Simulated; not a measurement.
# Mn2Br6Cs2, PBE: a self-consistent calculation at fixed positions

Program: an electronic-structure code (development build), plane waves with its own PAW datasets. The cell is strained, with displaced atoms. It was generated, and needn't be a real material.

## Input

Lengths are in Å, energies in eV and positions fractional. Keys for the starting density, mixing and convergence are left out.

```yaml
crystal:
  lattice:
    - [3.712274, 6.547648, -0.000928]
    - [-3.878102, 6.643389, -0.038198]
    - [0.031894, -0.01933, 6.537991]
  atoms:
    - { symbol: Mn, position: [0.002375, 0.997814, 0.998514] }
    - { symbol: Mn, position: [0.997464, 0.996157, 0.495679] }
    - { symbol: Br, position: [0.150128, 0.152281, 0.2475] }
    - { symbol: Br, position: [0.855119, 0.301885, 0.760622] }
    - { symbol: Br, position: [0.695023, 0.153936, 0.252781] }
    - { symbol: Br, position: [0.853901, 0.838847, 0.754215] }
    - { symbol: Br, position: [0.17035, 0.69134, 0.248331] }
    - { symbol: Br, position: [0.303405, 0.837945, 0.757802] }
    - { symbol: Cs, position: [0.334512, 0.324712, 0.750424] }
    - { symbol: Cs, position: [0.666017, 0.663636, 0.246149] }
kpoints:
  mp_grid: { grid: [3, 3, 3], shift: [0.0, 0.5, 0.0] }
magnetization:
  spin_polarized: true
  magnetic_field: -23.68
scf:
  occupations: { method: cold, width: 0.0455 }
hamiltonian:
  pseudopotentials: { kind: paw }
  xc: pbe
basis:
  ecutwfc: 420
```

## Result

- Free energy: -35850.4005 eV per cell, -3585.0401 eV per atom (its zero depends on the PAW datasets)
- Energy extrapolated to zero smearing: -35850.4005 eV per cell
- Valence electrons: 90
- k-points at the start of the run: 14
- Spin: collinear
- Total spin moment of the cell: about 0.0 μB

Electrons near each atom are the smooth valence density's integral over a sphere (radii in Å: Mn 1.40, Br 1.40, Cs 1.40). The spheres may overlap, only waves up to 11 Å⁻¹ are summed, and the values aren't ionic charges. The spin moments are the program's own, from other spheres that don't overlap.

| Atom | Electrons | Spin moment, μB |
|---|---|---|
| Mn 1 | 14.13 | 4.19 |
| Mn 2 | 14.05 | -4.23 |
| Br 3 | 6.16 | 0.00 |
| Br 4 | 6.15 | 0.01 |
| Br 5 | 6.16 | -0.01 |
| Br 6 | 6.15 | 0.00 |
| Br 7 | 6.15 | 0.00 |
| Br 8 | 6.17 | 0.01 |
| Cs 9 | 6.68 | 0.00 |
| Cs 10 | 6.68 | 0.00 |

Long-wave Fourier components of the smooth valence density, as the integral over the cell of the density times exp(-iG·r), in electrons:

| h k l | d, Å | Re | Im |
|---|---|---|---|
| 0 1 0 | 6.650 | 29.5 | 0.54 |
| 1 1 0 | 6.594 | 30.4 | 0.01 |
| 0 0 1 | 6.538 | 1.08 | -0.25 |
| 1 0 0 | 6.507 | 29.7 | -0.61 |
| 0 1 -1 | 4.689 | -2.33 | 0.15 |
| 1 1 -1 | 4.656 | 3.11 | -0.15 |
| 0 1 1 | 4.636 | 2.32 | -0.08 |
| 1 1 1 | 4.629 | -2.70 | -1.98 |
| 1 0 1 | 4.625 | 2.77 | 0.21 |
| 1 0 -1 | 4.599 | -2.28 | -0.88 |
| 1 2 0 | 3.846 | 24.4 | 1.94 |
| 1 -1 0 | 3.794 | 24.1 | -0.12 |
| 2 1 0 | 3.763 | 24.2 | -0.65 |
| 1 2 -1 | 3.329 | 0.18 | -0.20 |

This state isn't known to be the ground state.
